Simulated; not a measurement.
# BiAgRb2Al6, a composed functional: a self-consistent calculation at fixed positions

Program: an electronic-structure code (development build), plane waves with its own PAW datasets. The cell is a known structure type with other elements put in, at an estimated volume. It was generated, and needn't be a real material.

## Input

Lengths are in Å, energies in eV and positions fractional. Keys for the starting density, mixing and convergence are left out.

```yaml
crystal:
  lattice:
    - [0.0, 4.833372, 4.833372]
    - [4.833372, 0.0, 4.833372]
    - [4.833372, 4.833372, 0.0]
  atoms:
    - { symbol: Bi, position: [0.0, 0.0, 0.0] }
    - { symbol: Ag, position: [0.5, 0.5, 0.5] }
    - { symbol: Rb, position: [0.75, 0.75, 0.75] }
    - { symbol: Rb, position: [0.25, 0.25, 0.25] }
    - { symbol: Al, position: [0.7522, 0.7522, 0.2478] }
    - { symbol: Al, position: [0.2478, 0.2478, 0.7522] }
    - { symbol: Al, position: [0.2478, 0.7522, 0.7522] }
    - { symbol: Al, position: [0.7522, 0.2478, 0.2478] }
    - { symbol: Al, position: [0.7522, 0.2478, 0.7522] }
    - { symbol: Al, position: [0.2478, 0.7522, 0.2478] }
kpoints:
  mp_grid: { grid: [3, 3, 3], shift: [0.0, 0.0, 0.0] }
magnetization:
  spin_polarized: false
scf:
  occupations: { method: cold, width: 0.1323 }
  lower_state_search: "off"
hamiltonian:
  pseudopotentials: { kind: paw }
  xc: { exchange: { slater: 0.12, rpbe: 0.88 }, correlation: pbe }
basis:
  ecutwfc: 420
```

## Result

- Free energy: -29650.9644 eV per cell, -2965.0964 eV per atom (its zero depends on the PAW datasets)
- Energy extrapolated to zero smearing: -29650.9553 eV per cell
- Valence electrons: 70
- k-points at the start of the run: 4
- Spin: not polarised

Electrons near each atom are the smooth valence density's integral over a sphere (radii in Å: Bi 1.40, Ag 1.40, Rb 1.40, Al 1.40). The spheres may overlap, only waves up to 11 Å⁻¹ are summed, and the values aren't ionic charges.

| Atom | Electrons |
|---|---|
| Bi 1 | 13.64 |
| Ag 2 | 18.56 |
| Rb 3 | 7.56 |
| Rb 4 | 7.56 |
| Al 5 | 2.17 |
| Al 6 | 2.17 |
| Al 7 | 2.17 |
| Al 8 | 2.17 |
| Al 9 | 2.17 |
| Al 10 | 2.17 |

Long-wave Fourier components of the smooth valence density, as its integral over the cell times exp(-iG·r), in electrons:

| h k l | d, Å | Re | Im |
|---|---|---|---|
| 0 0 1 | 5.581 | -4.40 | 0.00 |
| 0 1 0 | 5.581 | -4.40 | 0.00 |
| 1 0 0 | 5.581 | -4.40 | 0.00 |
| 1 1 1 | 5.581 | -4.40 | 0.00 |
| 0 1 1 | 4.833 | 17.7 | 0.00 |
| 1 0 1 | 4.833 | 17.7 | 0.00 |
| 1 1 0 | 4.833 | 17.7 | 0.00 |
| 1 2 1 | 3.418 | 30.8 | 0.00 |
| 2 1 1 | 3.418 | 30.8 | 0.00 |
| 0 1 -1 | 3.418 | 30.8 | 0.00 |
| 1 0 -1 | 3.418 | 30.8 | 0.00 |
| 1 1 2 | 3.418 | 30.8 | 0.00 |
| 1 -1 0 | 3.418 | 30.8 | 0.00 |
| 0 1 2 | 2.915 | -4.69 | 0.00 |

This state isn't known to be the ground state.
